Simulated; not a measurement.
# F6KYCs2, PBE: a self-consistent calculation at fixed positions

Program: an electronic-structure code (development build), plane waves with its own PAW datasets. The cell matches entry 1539460 of the Crystallography Open Database, at 1.032 times its volume per atom.

## Input

Lengths are in Å, energies in eV and positions fractional. Keys for the starting density, mixing and convergence are left out.

```yaml
crystal:
  lattice:
    - [0.0, 4.772476, 4.772476]
    - [4.772476, 0.0, 4.772476]
    - [4.772476, 4.772476, 0.0]
  atoms:
    - { symbol: F, position: [0.775, 0.225, 0.225] }
    - { symbol: F, position: [0.225, 0.775, 0.225] }
    - { symbol: F, position: [0.225, 0.775, 0.775] }
    - { symbol: F, position: [0.775, 0.225, 0.775] }
    - { symbol: F, position: [0.225, 0.225, 0.775] }
    - { symbol: F, position: [0.775, 0.775, 0.225] }
    - { symbol: K, position: [0.5, 0.5, 0.5] }
    - { symbol: "Y", position: [0.0, 0.0, 0.0] }
    - { symbol: Cs, position: [0.25, 0.25, 0.25] }
    - { symbol: Cs, position: [0.75, 0.75, 0.75] }
kpoints:
  mp_grid: { grid: [3, 3, 3], shift: [0.0, 0.0, 0.0] }
magnetization:
  spin_polarized: false
scf:
  occupations: { method: fermi_dirac }
  lower_state_search: "off"
hamiltonian:
  pseudopotentials: { kind: paw }
  xc: pbe
basis:
  ecutwfc: 420
```

## Result

- Free energy: -21594.8959 eV per cell, -2159.4896 eV per atom (its zero depends on the PAW datasets)
- Energy extrapolated to zero smearing: -21594.8959 eV per cell
- Valence electrons: 80
- k-points at the start of the run: 4
- Spin: not polarised

Electrons near each atom are the smooth valence density's integral over a sphere (radii in Å: F 0.96, K 1.40, Y 1.40, Cs 1.40). The spheres may overlap, only waves up to 11 Å⁻¹ are summed, and the values aren't ionic charges.

| Atom | Electrons |
|---|---|
| F 1 | 6.71 |
| F 2 | 6.71 |
| F 3 | 6.71 |
| F 4 | 6.71 |
| F 5 | 6.71 |
| F 6 | 6.71 |
| K 7 | 7.87 |
| Y 8 | 9.21 |
| Cs 9 | 6.68 |
| Cs 10 | 6.68 |

Long-wave Fourier components of the smooth valence density, as its integral over the cell times exp(-iG·r), in electrons:

| h k l | d, Å | Re | Im |
|---|---|---|---|
| 0 1 0 | 5.511 | 7.27 | 0.00 |
| 1 0 0 | 5.511 | 7.27 | 0.00 |
| 1 1 1 | 5.511 | 7.27 | 0.00 |
| 0 0 1 | 5.511 | 7.27 | 0.00 |
| 0 1 1 | 4.772 | 17.1 | 0.00 |
| 1 0 1 | 4.772 | 17.1 | 0.00 |
| 1 1 0 | 4.772 | 17.1 | 0.00 |
| 1 -1 0 | 3.375 | 8.34 | 0.00 |
| 1 2 1 | 3.375 | 8.34 | 0.00 |
| 2 1 1 | 3.375 | 8.34 | 0.00 |
| 0 1 -1 | 3.375 | 8.34 | 0.00 |
| 1 0 -1 | 3.375 | 8.34 | 0.00 |
| 1 1 2 | 3.375 | 8.34 | 0.00 |
| 1 -1 1 | 2.878 | -1.37 | 0.00 |

This state isn't known to be the ground state.
